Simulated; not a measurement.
# La2Co2O3Se2, a composed functional: a self-consistent calculation at fixed positions

Program: an electronic-structure code (development build), plane waves with its own PAW datasets. The cell is strained, with displaced atoms. It was generated, and needn't be a real material.

## Input

Lengths are in Å, energies in eV and positions fractional. Keys for the starting density, mixing and convergence are left out.

```yaml
crystal:
  lattice:
    - [0.003204, 4.097188, 0.000217]
    - [4.096015, 0.003204, -0.001963]
    - [2.054053, 2.049704, -9.285362]
  atoms:
    - { symbol: La, position: [0.675029, 0.686473, 0.631114] }
    - { symbol: La, position: [0.322612, 0.349689, 0.35775] }
    - { symbol: Co, position: [0.979543, 0.476099, 0.009378] }
    - { symbol: Co, position: [0.489988, 0.034163, 0.994171] }
    - { symbol: O, position: [0.260588, 0.724793, 0.508458] }
    - { symbol: O, position: [0.741677, 0.253745, 0.509783] }
    - { symbol: O, position: [0.478677, 0.510568, 0.997705] }
    - { symbol: Se, position: [0.09887, 0.072382, 0.81135] }
    - { symbol: Se, position: [0.891494, 0.889345, 0.191497] }
kpoints:
  mp_grid: { grid: [5, 5, 2], shift: [0.5, 0.5, 0.0] }
magnetization:
  spin_polarized: false
scf:
  occupations: { method: fermi_dirac }
  lower_state_search: "off"
hamiltonian:
  pseudopotentials: { kind: paw }
  xc: { exchange: r2scan, correlation: pbe }
basis:
  ecutwfc: 500
```

## Result

- Free energy: -35460.7764 eV per cell, -3940.0863 eV per atom (its zero depends on the PAW datasets)
- Energy extrapolated to zero smearing: -35460.6972 eV per cell
- Valence electrons: 106
- k-points at the start of the run: 26
- Spin: not polarised

Electrons near each atom are the smooth valence density's integral over a sphere (radii in Å: La 1.40, Co 1.39, O 0.95, Se 1.40). The spheres may overlap, only waves up to 11 Å⁻¹ are summed, and the values aren't ionic charges.

| Atom | Electrons |
|---|---|
| La 1 | 8.26 |
| La 2 | 8.14 |
| Co 3 | 16.39 |
| Co 4 | 16.42 |
| O 5 | 5.76 |
| O 6 | 5.75 |
| O 7 | 5.67 |
| Se 8 | 15.07 |
| Se 9 | 15.13 |

Long-wave Fourier components of the smooth valence density, as its integral over the cell times exp(-iG·r), in electrons:

| h k l | d, Å | Re | Im |
|---|---|---|---|
| 0 0 1 | 9.284 | 25.4 | -0.11 |
| 0 0 2 | 4.642 | 24.0 | -1.58 |
| 1 0 0 | 4.001 | 9.14 | 0.85 |
| 1 0 1 | 4.001 | 12.8 | -0.98 |
| 0 1 1 | 4.001 | 12.3 | -0.93 |
| 0 1 0 | 3.999 | 9.20 | -1.59 |
| 0 1 2 | 3.417 | -2.50 | -3.06 |
| 1 0 -1 | 3.417 | -1.36 | 1.06 |
| 1 0 2 | 3.416 | 0.18 | -1.73 |
| 0 1 -1 | 3.414 | 0.72 | -7.60 |
| 0 0 3 | 3.095 | 7.35 | 2.28 |
| 1 1 1 | 2.899 | -0.34 | 1.53 |
| 1 -1 0 | 2.894 | -0.14 | -2.57 |
| 1 1 2 | 2.768 | -7.96 | 0.24 |

This state isn't known to be the ground state.
